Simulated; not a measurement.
# O12Bi4Ag4Ti2S6Ba2, r2SCAN: a self-consistent calculation at fixed positions

Program: an electronic-structure code (development build), plane waves with its own PAW datasets. The cell is a stack of two films. It was generated, and needn't be a real material.

## Input

Lengths are in Å, energies in eV and positions fractional. Keys for the starting density, mixing and convergence are left out.

```yaml
crystal:
  lattice:
    - [5.78018, 0.013184, -0.006472]
    - [-0.015028, -6.623179, 0.016092]
    - [-0.016867, -0.036793, 15.122778]
  atoms:
    - { symbol: O, position: [0.919568, 0.716304, 0.129394] }
    - { symbol: O, position: [0.41076, 0.302705, 0.387723] }
    - { symbol: O, position: [0.51021, 0.569511, 0.210341] }
    - { symbol: O, position: [0.999239, 0.161172, 0.49686] }
    - { symbol: O, position: [0.402716, 0.796818, 0.056262] }
    - { symbol: O, position: [0.933584, 0.395478, 0.32405] }
    - { symbol: O, position: [0.829091, 0.124836, 0.150629] }
    - { symbol: O, position: [0.328226, 0.728715, 0.424477] }
    - { symbol: O, position: [0.182376, 0.281815, 0.026616] }
    - { symbol: O, position: [0.720008, 0.837852, 0.29074] }
    - { symbol: O, position: [0.264506, 0.029035, 0.203139] }
    - { symbol: O, position: [0.81056, 0.603034, 0.462252] }
    - { symbol: Bi, position: [0.568691, 0.865867, 0.183804] }
    - { symbol: Bi, position: [0.096137, 0.44269, 0.457139] }
    - { symbol: Bi, position: [0.025918, 0.968779, 0.093486] }
    - { symbol: Bi, position: [0.581289, 0.578946, 0.361977] }
    - { symbol: Ag, position: [0.622089, 0.437592, 0.055225] }
    - { symbol: Ag, position: [0.1333, 0.004559, 0.319703] }
    - { symbol: Ag, position: [0.065693, 0.441865, 0.201179] }
    - { symbol: Ag, position: [0.594052, 0.991452, 0.454973] }
    - { symbol: Ti, position: [0.58163, 0.166467, 0.849843] }
    - { symbol: Ti, position: [0.098134, 0.188951, 0.864246] }
    - { symbol: S, position: [0.808745, 0.454929, 0.933644] }
    - { symbol: S, position: [0.313063, 0.432873, 0.807697] }
    - { symbol: S, position: [0.843045, 0.230417, 0.748538] }
    - { symbol: S, position: [0.304377, 0.968135, 0.794847] }
    - { symbol: S, position: [0.875658, 0.949564, 0.932366] }
    - { symbol: S, position: [0.36097, 0.69207, 0.576161] }
    - { symbol: Ba, position: [0.364881, 0.211921, 0.593901] }
    - { symbol: Ba, position: [0.854613, 0.691366, 0.706362] }
kpoints:
  mp_grid: { grid: [3, 3, 2], shift: [0.0, 0.5, 0.0] }
magnetization:
  spin_polarized: false
scf:
  occupations: { method: fermi_dirac }
  lower_state_search: "off"
hamiltonian:
  pseudopotentials: { kind: paw }
  xc: r2scan
basis:
  ecutwfc: 500
```

## Result

- Free energy: -109241.5274 eV per cell, -3641.3842 eV per atom (its zero depends on the PAW datasets)
- Energy extrapolated to zero smearing: -109241.3652 eV per cell
- Valence electrons: 288
- k-points at the start of the run: 10
- Spin: not polarised

Electrons near each atom are the smooth valence density's integral over a sphere (radii in Å: O 0.95, Bi 1.40, Ag 1.40, Ti 1.40, S 1.32, Ba 1.40). The spheres may overlap, only waves up to 11 Å⁻¹ are summed, and the values aren't ionic charges.

| Atom | Electrons |
|---|---|
| O 1 | 5.75 |
| O 2 | 5.60 |
| O 3 | 5.63 |
| O 4 | 5.61 |
| O 5 | 5.46 |
| O 6 | 5.59 |
| O 7 | 5.83 |
| O 8 | 5.65 |
| O 9 | 5.37 |
| O 10 | 5.80 |
| O 11 | 5.75 |
| O 12 | 5.78 |
| Bi 13 | 13.32 |
| Bi 14 | 13.11 |
| Bi 15 | 13.65 |
| Bi 16 | 13.06 |
| Ag 17 | 18.01 |
| Ag 18 | 18.06 |
| Ag 19 | 17.92 |
| Ag 20 | 17.85 |
| Ti 21 | 11.17 |
| Ti 22 | 11.47 |
| S 23 | 5.39 |
| S 24 | 5.43 |
| S 25 | 5.57 |
| S 26 | 5.58 |
| S 27 | 5.43 |
| S 28 | 5.17 |
| Ba 29 | 7.39 |
| Ba 30 | 7.26 |

Long-wave Fourier components of the smooth valence density, as its integral over the cell times exp(-iG·r), in electrons:

| h k l | d, Å | Re | Im |
|---|---|---|---|
| 0 0 1 | 15.123 | 1.71 | -68.4 |
| 0 0 2 | 7.561 | 0.61 | 16.6 |
| 0 1 0 | 6.623 | 5.60 | -16.3 |
| 0 1 1 | 6.078 | 26.2 | -8.08 |
| 0 1 -1 | 6.056 | -23.2 | -15.7 |
| 1 0 0 | 5.780 | 4.88 | 1.37 |
| 1 0 -1 | 5.403 | 11.5 | 17.9 |
| 1 0 1 | 5.395 | 10.7 | 5.88 |
| 0 0 3 | 5.041 | -35.7 | -34.2 |
| 0 1 2 | 4.994 | 11.0 | 0.24 |
| 0 1 -2 | 4.970 | -27.9 | -13.7 |
| 1 0 -2 | 4.597 | -18.1 | 14.5 |
| 1 0 2 | 4.587 | -9.89 | 2.57 |
| 1 -1 0 | 4.365 | 16.0 | 11.9 |

This state isn't known to be the ground state.
